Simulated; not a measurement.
# B2YCo3, PBE +U with spin-orbit coupling: a self-consistent calculation at fixed positions

Program: an electronic-structure code (development build), plane waves with its own PAW datasets. The cell is strained, with displaced atoms. It was generated, and needn't be a real material.

## Input

Lengths are in Å, energies in eV and positions fractional. Keys for the starting density, mixing and convergence are left out.

```yaml
crystal:
  lattice:
    - [5.016699, 0.002596, 0.068461]
    - [-2.506102, 4.329143, -0.020074]
    - [0.041324, 0.009867, 2.957758]
  atoms:
    - { symbol: B, position: [0.327773, 0.661812, 0.999292] }
    - { symbol: B, position: [0.662584, 0.330751, 0.005597] }
    - { symbol: "Y", position: [0.998419, 0.009537, 0.999758] }
    - { symbol: Co, position: [0.506623, 0.003185, 0.507646], spin: 3, spin_axis: [0.01397, 0.00334, 0.9999] }
    - { symbol: Co, position: [0.489481, 0.492173, 0.504238], spin: 3, spin_axis: [0.01397, 0.00334, 0.9999] }
    - { symbol: Co, position: [0.001834, 0.498242, 0.487231], spin: 3, spin_axis: [0.01397, 0.00334, 0.9999] }
kpoints:
  mp_grid: { grid: [4, 4, 6], shift: [0.0, 0.5, 0.0] }
magnetization:
  noncollinear: true
  spin_orbit: true
scf:
  occupations: { method: fermi_dirac, width: 0.0154 }
hamiltonian:
  pseudopotentials: { kind: paw_fr }
  xc: pbe
  hubbard:
    projectors: all-electron-ortho-atomic
    sites: [{ species: Co, l: d, u_eff: 3.96 }]
basis:
  ecutwfc: 420
```

## Result

- Free energy: -19534.3792 eV per cell, -3255.7299 eV per atom (its zero depends on the PAW datasets)
- Energy extrapolated to zero smearing: -19534.3785 eV per cell
- Valence electrons: 68
- k-points at the start of the run: 96
- Spin: spinor wavefunctions
- Total spin moment of the cell: about (0.0, 0.0, -0.7) μB

Electrons near each atom are the smooth valence density's integral over a sphere (radii in Å: B 1.15, Y 1.40, Co 1.39). The spheres may overlap, only waves up to 11 Å⁻¹ are summed, and the values aren't ionic charges. The spin moments are the program's own, under a smooth weight round each atom that overlaps its neighbours', so an atom can show some of a neighbour's spin and they needn't add up to the total.

| Atom | Electrons | Spin moment (x, y, z), μB |
|---|---|---|
| B 1 | 3.12 | 0.00, 0.00, 0.00 |
| B 2 | 3.09 | 0.00, 0.00, -0.01 |
| Y 3 | 9.05 | 0.00, 0.00, 0.06 |
| Co 4 | 17.47 | -0.04, 0.02, -1.01 |
| Co 5 | 17.48 | -0.03, 0.01, -0.99 |
| Co 6 | 17.49 | 0.03, -0.02, 1.09 |

Eigenvalues of the Hubbard occupation matrices (spin and orbital together):

- Co 4 3d: 0.26 0.56 0.78 0.82 0.85 0.87 0.89 0.92 0.94 0.95
- Co 5 3d: 0.26 0.58 0.77 0.82 0.86 0.86 0.89 0.92 0.94 0.95
- Co 6 3d: 0.32 0.47 0.76 0.83 0.88 0.90 0.91 0.92 0.93 0.94

Long-wave Fourier components of the smooth valence density, as its integral over the cell times exp(-iG·r), in electrons:

| h k l | d, Å | Re | Im |
|---|---|---|---|
| 1 0 0 | 4.342 | -9.18 | -0.52 |
| 1 -1 0 | 4.338 | -9.24 | 1.41 |
| 0 1 0 | 4.330 | -9.27 | -1.68 |
| 0 0 1 | 2.957 | -29.7 | -0.11 |
| 2 -1 0 | 2.508 | -5.41 | -0.86 |
| 1 1 0 | 2.503 | -5.50 | 1.92 |
| 1 -2 0 | 2.501 | -5.42 | 0.50 |
| 1 0 1 | 2.475 | 14.4 | -1.32 |
| 1 -1 1 | 2.467 | 14.3 | 0.28 |
| 0 1 1 | 2.449 | 14.2 | 1.82 |
| 0 1 -1 | 2.434 | 14.2 | -0.52 |
| 1 -1 -1 | 2.420 | 14.1 | -1.10 |
| 1 0 -1 | 2.414 | 14.1 | 2.12 |
| 2 0 0 | 2.171 | 33.1 | 0.27 |

This state isn't known to be the ground state.
